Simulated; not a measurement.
# Ge2Cu2Er2, r2SCAN: a self-consistent calculation at fixed positions

Program: an electronic-structure code (development build), plane waves with its own PAW datasets. The cell is a known structure type with other elements put in, at an estimated volume. It was generated, and needn't be a real material.

## Input

Lengths are in Å, energies in eV and positions fractional. Keys for the starting density, mixing and convergence are left out.

```yaml
crystal:
  lattice:
    - [4.162114, 0.0, 0.0]
    - [-2.081057, 3.604497, 0.0]
    - [0.0, 0.0, 7.357537]
  atoms:
    - { symbol: Ge, position: [0.3333, 0.6667, 0.75] }
    - { symbol: Ge, position: [0.6666, 0.3333, 0.25] }
    - { symbol: Cu, position: [0.3333, 0.6667, 0.25] }
    - { symbol: Cu, position: [0.6666, 0.3333, 0.75] }
    - { symbol: Er, position: [0.0, 0.0, 0.0] }
    - { symbol: Er, position: [0.0, 0.0, 0.5] }
kpoints:
  mp_grid: { grid: [5, 5, 3], shift: [0.0, 0.0, 0.5] }
magnetization:
  spin_polarized: false
scf:
  occupations: { method: gaussian, width: 0.1093 }
  lower_state_search: standard
hamiltonian:
  pseudopotentials: { kind: paw }
  xc: r2scan
basis:
  ecutwfc: 500
```

## Result

- Free energy: -46065.1792 eV per cell, -7677.5299 eV per atom (its zero depends on the PAW datasets)
- Energy extrapolated to zero smearing: -46065.0475 eV per cell
- Valence electrons: 110
- k-points at the start of the run: 18
- Spin: not polarised

Electrons near each atom are the smooth valence density's integral over a sphere (radii in Å: Ge 1.40, Cu 1.40, Er 1.40). The spheres may overlap, only waves up to 11 Å⁻¹ are summed, and the values aren't ionic charges.

| Atom | Electrons |
|---|---|
| Ge 1 | 13.22 |
| Ge 2 | 13.22 |
| Cu 3 | 18.77 |
| Cu 4 | 18.77 |
| Er 5 | 20.04 |
| Er 6 | 20.04 |

Long-wave Fourier components of the smooth valence density, as the integral over the cell of the density times exp(-iG·r), in electrons:

| h k l | d, Å | Re | Im |
|---|---|---|---|
| 0 0 2 | 3.679 | -20.6 | 0.00 |
| 0 1 0 | 3.604 | 5.83 | 0.00 |
| 1 0 0 | 3.604 | 5.82 | -0.01 |
| 1 -1 0 | 3.604 | 5.82 | -0.01 |
| 0 1 1 | 3.237 | 8.51 | 0.00 |
| 0 1 -1 | 3.237 | -8.51 | 0.00 |
| 1 0 1 | 3.237 | -8.51 | 0.00 |
| 1 0 -1 | 3.237 | 8.51 | 0.00 |
| 1 -1 1 | 3.237 | 8.51 | 0.00 |
| 1 -1 -1 | 3.237 | -8.51 | 0.00 |
| 0 1 2 | 2.575 | 48.3 | 0.00 |
| 0 1 -2 | 2.575 | 48.3 | 0.00 |
| 1 0 2 | 2.575 | 48.3 | 0.01 |
| 1 0 -2 | 2.575 | 48.3 | 0.01 |

This state isn't known to be the ground state. Spin polarisation was switched off, and a magnetic state may lie much lower.
